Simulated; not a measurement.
# Li4Ir4B4, BLYP: a self-consistent calculation at fixed positions

Program: an electronic-structure code (development build), plane waves with its own PAW datasets. The cell is strained, with displaced atoms. It was generated, and needn't be a real material.

## Input

Lengths are in Å, energies in eV and positions fractional. Keys for the starting density, mixing and convergence are left out.

```yaml
crystal:
  lattice:
    - [0.044519, 4.333552, 2.92137]
    - [-0.041591, -4.420809, 3.05197]
    - [5.063999, 0.092854, -2.984164]
  atoms:
    - { symbol: Li, position: [0.494179, 0.491621, 0.989577] }
    - { symbol: Li, position: [0.989576, 0.496849, 0.489042] }
    - { symbol: Li, position: [0.001796, 0.515375, 0.99919] }
    - { symbol: Li, position: [0.995187, 0.993324, 0.487266] }
    - { symbol: Ir, position: [0.503069, 0.248723, 0.510284], spin: 1.0 }
    - { symbol: Ir, position: [0.243648, 0.989196, 0.992701], spin: 1.0 }
    - { symbol: Ir, position: [0.494593, 0.729281, 0.483865], spin: 1.0 }
    - { symbol: Ir, position: [0.757153, 0.020206, 0.0162], spin: 1.0 }
    - { symbol: B, position: [0.205277, 0.297009, 0.247496] }
    - { symbol: B, position: [0.56685, 0.937451, 0.250557] }
    - { symbol: B, position: [0.790917, 0.698656, 0.747724] }
    - { symbol: B, position: [0.44654, 0.032911, 0.748021] }
kpoints:
  mp_grid: { grid: [4, 4, 4], shift: [0.0, 0.0, 0.5] }
magnetization:
  spin_polarized: true
scf:
  occupations: { method: gaussian, width: 0.0325 }
hamiltonian:
  pseudopotentials: { kind: paw }
  xc: blyp
basis:
  ecutwfc: 420
```

## Result

- Free energy: -49293.1230 eV per cell, -4107.7602 eV per atom (its zero depends on the PAW datasets)
- Energy extrapolated to zero smearing: -49293.1223 eV per cell
- Valence electrons: 92
- k-points at the start of the run: 32
- Spin: collinear, with every site's spin moment under 0.01 μB

Electrons near each atom are the smooth valence density's integral over a sphere (radii in Å: Li 1.40, Ir 1.40, B 1.15). The spheres may overlap, only waves up to 11 Å⁻¹ are summed, and the values aren't ionic charges.

| Atom | Electrons |
|---|---|
| Li 1 | 3.17 |
| Li 2 | 3.25 |
| Li 3 | 3.20 |
| Li 4 | 3.27 |
| Ir 5 | 16.68 |
| Ir 6 | 16.79 |
| Ir 7 | 16.80 |
| Ir 8 | 16.86 |
| B 9 | 3.79 |
| B 10 | 3.59 |
| B 11 | 3.64 |
| B 12 | 3.67 |

Long-wave Fourier components of the smooth valence density, as its integral over the cell times exp(-iG·r), in electrons:

| h k l | d, Å | Re | Im |
|---|---|---|---|
| 0 0 1 | 5.065 | -0.02 | -1.47 |
| 0 1 -1 | 4.503 | 24.1 | 0.07 |
| 0 1 0 | 4.467 | 22.9 | -0.40 |
| 1 0 0 | 4.407 | -23.4 | 0.09 |
| 1 -1 0 | 4.375 | -0.24 | -0.05 |
| 1 0 -1 | 4.366 | 23.3 | -0.11 |
| 1 -1 1 | 3.343 | 5.71 | -0.30 |
| 1 -1 -1 | 3.279 | -9.42 | 0.17 |
| 1 1 -1 | 2.986 | 0.92 | 0.28 |
| 0 1 -2 | 2.812 | 15.3 | 0.69 |
| 1 0 1 | 2.790 | 15.4 | -0.36 |
| 0 1 1 | 2.786 | 15.5 | -0.90 |
| 1 0 -2 | 2.759 | -14.7 | 0.08 |
| 1 -2 1 | 2.576 | -18.5 | 1.58 |

This state isn't known to be the ground state.
